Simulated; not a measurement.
# Mg4Sb4Sr2, PBE: a self-consistent calculation at fixed positions

Program: an electronic-structure code (development build), plane waves with its own PAW datasets. The cell is strained, with displaced atoms. It was generated, and needn't be a real material.

## Input

Lengths are in Å, energies in eV and positions fractional. Keys for the starting density, mixing and convergence are left out.

```yaml
crystal:
  lattice:
    - [7.176839, 4.286103, -0.163607]
    - [-2.243704, 4.028763, 0.097739]
    - [-0.217696, 0.062332, 7.570421]
  atoms:
    - { symbol: Mg, position: [0.174876, 0.507094, 0.625666] }
    - { symbol: Mg, position: [0.660385, 0.008414, 0.629644] }
    - { symbol: Mg, position: [0.33445, 0.015903, 0.373907] }
    - { symbol: Mg, position: [0.82738, 0.489209, 0.371581] }
    - { symbol: Sb, position: [0.17097, 0.490219, 0.251229] }
    - { symbol: Sb, position: [0.661878, 0.996703, 0.266396] }
    - { symbol: Sb, position: [0.333346, 0.014129, 0.754276] }
    - { symbol: Sb, position: [0.844432, 0.511012, 0.742604] }
    - { symbol: Sr, position: [0.002699, 0.0095, 0.013504] }
    - { symbol: Sr, position: [0.502977, 0.504844, 0.990696] }
kpoints:
  mp_grid: { grid: [2, 4, 3], shift: [0.0, 0.0, 0.5] }
magnetization:
  spin_polarized: false
scf:
  occupations: { method: fermi_dirac }
  lower_state_search: "off"
hamiltonian:
  pseudopotentials: { kind: paw }
  xc: pbe
basis:
  ecutwfc: 420
```

## Result

- Free energy: -40728.6441 eV per cell, -4072.8644 eV per atom (its zero depends on the PAW datasets)
- Energy extrapolated to zero smearing: -40728.6422 eV per cell
- Valence electrons: 120
- k-points at the start of the run: 14
- Spin: not polarised

Electrons near each atom are the smooth valence density's integral over a sphere (radii in Å: Mg 1.40, Sb 1.40, Sr 1.40). The spheres may overlap, only waves up to 11 Å⁻¹ are summed, and the values aren't ionic charges.

| Atom | Electrons |
|---|---|
| Mg 1 | 8.93 |
| Mg 2 | 8.93 |
| Mg 3 | 8.95 |
| Mg 4 | 8.93 |
| Sb 5 | 13.31 |
| Sb 6 | 13.32 |
| Sb 7 | 13.32 |
| Sb 8 | 13.28 |
| Sr 9 | 8.04 |
| Sr 10 | 8.04 |

Long-wave Fourier components of the smooth valence density, as its integral over the cell times exp(-iG·r), in electrons:

| h k l | d, Å | Re | Im |
|---|---|---|---|
| 1 0 0 | 8.350 | -0.96 | -1.10 |
| 0 0 1 | 7.561 | -10.5 | -0.13 |
| 1 0 -1 | 5.723 | 0.43 | -1.36 |
| 1 0 1 | 5.493 | 1.18 | -1.55 |
| 0 1 0 | 4.606 | -0.03 | -2.38 |
| 2 0 0 | 4.175 | -25.0 | 0.13 |
| 1 1 0 | 4.088 | -28.0 | 0.62 |
| 0 1 1 | 4.012 | -1.38 | 0.09 |
| 1 -1 0 | 3.980 | -24.0 | -0.28 |
| 0 1 -1 | 3.860 | 0.97 | 1.29 |
| 0 0 2 | 3.780 | -31.5 | 1.62 |
| 2 0 -1 | 3.720 | 41.3 | -0.81 |
| 1 1 1 | 3.624 | 36.8 | -2.71 |
| 1 -1 -1 | 3.608 | 4.90 | 0.69 |

This state isn't known to be the ground state.
